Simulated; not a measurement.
# PdCoO2, r2SCAN +U: a self-consistent calculation at fixed positions

Program: an electronic-structure code (development build), plane waves with its own PAW datasets. The cell is strained, with displaced atoms. It was generated, and needn't be a real material.

## Input

Lengths are in Å, energies in eV and positions fractional. Keys for the starting density, mixing and convergence are left out.

```yaml
crystal:
  lattice:
    - [1.436111, 2.529836, -0.013269]
    - [-1.457763, 2.542337, -0.013662]
    - [0.00804, -1.723297, 5.971456]
  atoms:
    - { symbol: Pd, position: [0.916163, 0.054573, 0.954633] }
    - { symbol: Co, position: [0.494064, 0.576684, 0.486447] }
    - { symbol: O, position: [0.141586, 0.188583, 0.328542] }
    - { symbol: O, position: [0.993903, 0.871063, 0.631998] }
kpoints:
  mp_grid: { grid: [7, 7, 3], shift: [0.0, 0.0, 0.0] }
magnetization:
  spin_polarized: true
scf:
  occupations: { method: fermi_dirac, width: 0.0304 }
hamiltonian:
  pseudopotentials: { kind: paw }
  xc: r2scan
  hubbard:
    projectors: all-electron-ortho-atomic
    sites:
      - { species: Co, l: d, u_eff: 1.24 }
      - { species: Pd, l: d, u_eff: 2.73 }
basis:
  ecutwfc: 500
```

## Result

- Free energy: -13250.3965 eV per cell, -3312.5991 eV per atom (its zero depends on the PAW datasets)
- Energy extrapolated to zero smearing: -13250.3946 eV per cell
- Valence electrons: 47
- k-points at the start of the run: 74
- Spin: collinear
- Total spin moment of the cell: about 0.2 μB

Electrons near each atom are the smooth valence density's integral over a sphere (radii in Å: Pd 1.40, Co 1.39, O 0.95). The spheres may overlap, only waves up to 11 Å⁻¹ are summed, and the values aren't ionic charges. The spin moments are the program's own, from other spheres that don't overlap.

| Atom | Electrons | Spin moment, μB |
|---|---|---|
| Pd 1 | 17.24 | 0.21 |
| Co 2 | 18.22 | 0.01 |
| O 3 | 5.70 | -0.02 |
| O 4 | 5.89 | 0.00 |

Long-wave Fourier components of the smooth valence density, as its integral over the cell times exp(-iG·r), in electrons:

| h k l | d, Å | Re | Im |
|---|---|---|---|
| 0 0 1 | 5.962 | -6.49 | 2.34 |
| 0 0 2 | 2.981 | 19.2 | 7.70 |
| 1 1 -1 | 2.515 | 4.35 | 0.80 |
| 0 1 0 | 2.496 | 3.37 | 1.16 |
| 1 0 0 | 2.478 | 3.45 | 1.62 |
| 1 1 0 | 2.433 | 20.0 | -3.50 |
| 0 1 -1 | 2.432 | 19.7 | -12.4 |
| 1 0 -1 | 2.415 | 19.2 | 2.29 |
| 1 1 -2 | 2.216 | 12.1 | -4.17 |
| 0 1 1 | 2.192 | 11.2 | -4.04 |
| 1 0 1 | 2.180 | 10.2 | 9.12 |
| 0 1 -2 | 2.067 | -8.58 | 2.36 |
| 1 1 1 | 2.058 | -7.07 | 9.53 |
| 1 0 -2 | 2.057 | -5.34 | 3.76 |

This state isn't known to be the ground state.
